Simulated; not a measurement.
# ErNiSb, PBE +U: a self-consistent calculation at fixed positions

Program: an electronic-structure code (development build), plane waves with its own PAW datasets. The cell is strained, with displaced atoms. It was generated, and needn't be a real material.

## Input

Lengths are in Å, energies in eV and positions fractional. Keys for the starting density, mixing and convergence are left out.

```yaml
crystal:
  lattice:
    - [-0.005137, 3.187448, 3.177488]
    - [3.174427, 0.009171, 3.16318]
    - [3.172659, 3.171371, 0.010939]
  atoms:
    - { symbol: Er, position: [0.521367, 0.488966, 0.493996] }
    - { symbol: Ni, position: [0.229943, 0.31106, 0.212428] }
    - { symbol: Sb, position: [0.990517, 0.980607, 0.026929] }
kpoints:
  mp_grid: { grid: [5, 5, 5], shift: [0.5, 0.5, 0.5] }
magnetization:
  spin_polarized: true
  magnetic_field: 29.95
scf:
  occupations: { method: fermi_dirac }
hamiltonian:
  pseudopotentials: { kind: paw }
  xc: pbe
  hubbard:
    projectors: all-electron-ortho-atomic
    sites:
      - { species: Er, l: f, u_eff: 7.48 }
      - { species: Ni, l: d, u_eff: 5.8 }
basis:
  ecutwfc: 420
```

## Result

- Free energy: -24410.5074 eV per cell, -8136.8358 eV per atom (its zero depends on the PAW datasets)
- Energy extrapolated to zero smearing: -24410.5023 eV per cell
- Valence electrons: 55
- k-points at the start of the run: 63
- Spin: collinear
- Total spin moment of the cell: about 3.0 μB

Electrons near each atom are the smooth valence density's integral over a sphere (radii in Å: Er 1.40, Ni 1.38, Sb 1.40). The spheres may overlap, only waves up to 11 Å⁻¹ are summed, and the values aren't ionic charges. The spin moments are the program's own, from other spheres that don't overlap.

| Atom | Electrons | Spin moment, μB |
|---|---|---|
| Er 1 | 19.90 | 3.01 |
| Ni 2 | 17.95 | -0.03 |
| Sb 3 | 13.28 | -0.01 |

Long-wave Fourier components of the smooth valence density, as its integral over the cell times exp(-iG·r), in electrons:

| h k l | d, Å | Re | Im |
|---|---|---|---|
| 1 0 0 | 3.676 | -3.75 | -12.1 |
| 1 1 1 | 3.668 | -5.45 | 15.5 |
| 0 1 0 | 3.654 | -11.4 | -13.7 |
| 0 0 1 | 3.651 | -2.41 | -16.9 |
| 0 1 1 | 3.176 | 10.1 | 3.23 |
| 1 0 1 | 3.175 | 10.8 | -7.46 |
| 1 1 0 | 3.165 | 10.3 | 4.31 |
| 2 1 1 | 2.250 | 29.4 | -0.14 |
| 1 -1 0 | 2.248 | 27.9 | 2.95 |
| 1 0 -1 | 2.243 | 29.1 | -1.70 |
| 1 1 2 | 2.243 | 29.2 | 1.54 |
| 1 2 1 | 2.241 | 28.5 | -3.20 |
| 0 1 -1 | 2.232 | 27.0 | -4.45 |
| 2 0 1 | 1.919 | -8.63 | 10.9 |

This state isn't known to be the ground state. An open f shell has many self-consistent states, and a run often ends in a higher one.
